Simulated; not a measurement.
# Rh4Sm2Ge4, PBE: a self-consistent calculation at fixed positions

Program: an electronic-structure code (development build), plane waves with its own PAW datasets. The cell matches entry 1538020 of the Crystallography Open Database, at 1.048 times its volume per atom.

## Input

Lengths are in Å, energies in eV and positions fractional. Keys for the starting density, mixing and convergence are left out.

```yaml
crystal:
  lattice:
    - [0.0, 0.0, 10.4687276]
    - [-4.1905387, 4.1905387, 0.0]
    - [2.09526935, 2.09526935, -5.2343638]
  atoms:
    - { symbol: Rh, position: [0.0, 0.75, 0.5], spin: 1.0 }
    - { symbol: Rh, position: [0.5, 0.25, 0.5], spin: 1.0 }
    - { symbol: Rh, position: [0.0, 0.25, 0.5], spin: 1.0 }
    - { symbol: Rh, position: [0.5, 0.75, 0.5], spin: 1.0 }
    - { symbol: Sm, position: [0.0, 0.0, 0.0], spin: 5.0 }
    - { symbol: Sm, position: [0.5, 0.5, 0.0], spin: 5.0 }
    - { symbol: Ge, position: [0.375, 0.0, 0.0] }
    - { symbol: Ge, position: [0.875, 0.5, 0.0] }
    - { symbol: Ge, position: [0.125, 0.5, 0.0] }
    - { symbol: Ge, position: [0.625, 0.0, 0.0] }
kpoints:
  mp_grid: { grid: [4, 3, 6], shift: [0.0, 0.5, 0.0] }
magnetization:
  spin_polarized: true
scf:
  occupations: { method: fermi_dirac }
hamiltonian:
  pseudopotentials: { kind: paw }
  xc: pbe
basis:
  ecutwfc: 420
```

## Result

- Free energy: -59289.2462 eV per cell, -5928.9246 eV per atom (its zero depends on the PAW datasets)
- Energy extrapolated to zero smearing: -59288.9891 eV per cell
- Valence electrons: 156
- k-points at the start of the run: 38 (the crystal's symmetry wasn't imposed)
- Spin: collinear
- Total spin moment of the cell: about 11.7 μB

Electrons near each atom are the smooth valence density's integral over a sphere (radii in Å: Rh 1.40, Sm 1.40, Ge 1.40). The spheres may overlap, only waves up to 11 Å⁻¹ are summed, and the values aren't ionic charges. The spin moments are the program's own, from other spheres that don't overlap.

| Atom | Electrons | Spin moment, μB |
|---|---|---|
| Rh 1 | 16.44 | 0.00 |
| Rh 2 | 16.44 | 0.00 |
| Rh 3 | 16.44 | 0.00 |
| Rh 4 | 16.44 | 0.00 |
| Sm 5 | 13.72 | 5.59 |
| Sm 6 | 13.72 | 5.59 |
| Ge 7 | 13.34 | 0.00 |
| Ge 8 | 13.34 | 0.00 |
| Ge 9 | 13.34 | 0.00 |
| Ge 10 | 13.34 | 0.00 |

Long-wave Fourier components of the smooth valence density, as its integral over the cell times exp(-iG·r), in electrons:

| h k l | d, Å | Re | Im |
|---|---|---|---|
| 2 0 -1 | 5.234 | -32.7 | 0.00 |
| 1 1 0 | 3.890 | -9.54 | 0.00 |
| 1 1 -1 | 3.890 | -9.54 | 0.00 |
| 1 -1 0 | 3.890 | -9.54 | 0.00 |
| 1 -1 -1 | 3.890 | -9.54 | 0.00 |
| 0 0 1 | 2.963 | 13.1 | 0.00 |
| 0 2 0 | 2.963 | 13.1 | 0.00 |
| 3 1 -2 | 2.682 | 41.0 | 0.00 |
| 3 1 -1 | 2.682 | 41.0 | 0.00 |
| 3 -1 -2 | 2.682 | 41.0 | 0.00 |
| 3 -1 -1 | 2.682 | 41.0 | 0.00 |
| 4 0 -2 | 2.617 | 16.8 | 0.00 |
| 2 0 0 | 2.579 | 51.9 | 0.00 |
| 2 0 -2 | 2.579 | 51.9 | 0.00 |

This state isn't known to be the ground state. An open f shell has many self-consistent states, and a run often ends in a higher one.
